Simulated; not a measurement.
# PtHgPdCd4Sb3, a composed functional: a self-consistent calculation at fixed positions

Program: an electronic-structure code (development build), plane waves with its own PAW datasets. The cell is a stack of two films. It was generated, and needn't be a real material.

## Input

Lengths are in Å, energies in eV and positions fractional. Keys for the starting density, mixing and convergence are left out.

```yaml
crystal:
  lattice:
    - [4.053157, 0.079313, 0.030157]
    - [-1.944861, 3.969968, 0.0765]
    - [0.127616, 0.376128, 16.072058]
  atoms:
    - { symbol: Pt, position: [0.771695, 0.127937, 0.117483] }
    - { symbol: Hg, position: [0.013557, 0.715221, 0.033147] }
    - { symbol: Pd, position: [0.866326, 0.283343, 0.256162] }
    - { symbol: Cd, position: [0.182831, 0.934937, 0.861972] }
    - { symbol: Cd, position: [0.188874, 0.952033, 0.448517] }
    - { symbol: Cd, position: [0.489995, 0.592022, 0.573326] }
    - { symbol: Cd, position: [0.850895, 0.284309, 0.727974] }
    - { symbol: Sb, position: [0.529623, 0.583633, 0.399943] }
    - { symbol: Sb, position: [0.839381, 0.246581, 0.906479] }
    - { symbol: Sb, position: [0.118301, 0.904942, 0.647911] }
kpoints:
  mp_grid: { grid: [5, 5, 2], shift: [0.0, 0.0, 0.0] }
magnetization:
  spin_polarized: false
scf:
  occupations: { method: fermi_dirac }
  lower_state_search: "off"
hamiltonian:
  pseudopotentials: { kind: paw }
  xc:
    exchange: { pbe: { weight: 1.0, kappa: 0.826, mu: 0.1236 } }
    correlation: lyp
basis:
  ecutwfc: 420
```

## Result

- Free energy: -84753.3552 eV per cell, -8475.3355 eV per atom (its zero depends on the PAW datasets)
- Energy extrapolated to zero smearing: -84753.2562 eV per cell
- Valence electrons: 181
- k-points at the start of the run: 26
- Spin: not polarised

Electrons near each atom are the smooth valence density's integral over a sphere (radii in Å: Pt 1.40, Hg 1.40, Pd 1.40, Cd 1.40, Sb 1.40). The spheres may overlap, only waves up to 11 Å⁻¹ are summed, and the values aren't ionic charges.

| Atom | Electrons |
|---|---|
| Pt 1 | 16.86 |
| Hg 2 | 18.60 |
| Pd 3 | 17.08 |
| Cd 4 | 19.06 |
| Cd 5 | 18.96 |
| Cd 6 | 18.91 |
| Cd 7 | 18.85 |
| Sb 8 | 13.25 |
| Sb 9 | 13.36 |
| Sb 10 | 13.34 |

Long-wave Fourier components of the smooth valence density, as its integral over the cell times exp(-iG·r), in electrons:

| h k l | d, Å | Re | Im |
|---|---|---|---|
| 0 0 1 | 16.058 | -3.07 | 14.5 |
| 0 0 2 | 8.029 | 12.5 | -0.62 |
| 0 0 3 | 5.353 | -1.47 | -6.26 |
| 0 0 4 | 4.014 | -16.3 | 7.39 |
| 0 1 0 | 4.004 | 15.9 | -3.67 |
| 0 1 1 | 3.928 | 8.83 | -8.01 |
| 0 1 -1 | 3.844 | 17.8 | -22.0 |
| 1 0 0 | 3.673 | 33.6 | 8.30 |
| 0 1 2 | 3.651 | 1.97 | 51.7 |
| 1 0 1 | 3.607 | 47.9 | 28.0 |
| 1 -1 0 | 3.558 | -20.0 | -12.9 |
| 1 0 -1 | 3.555 | 19.4 | 13.6 |
| 0 1 -2 | 3.519 | -1.26 | 32.6 |
| 1 -1 -1 | 3.480 | -48.3 | -3.28 |

This state isn't known to be the ground state.
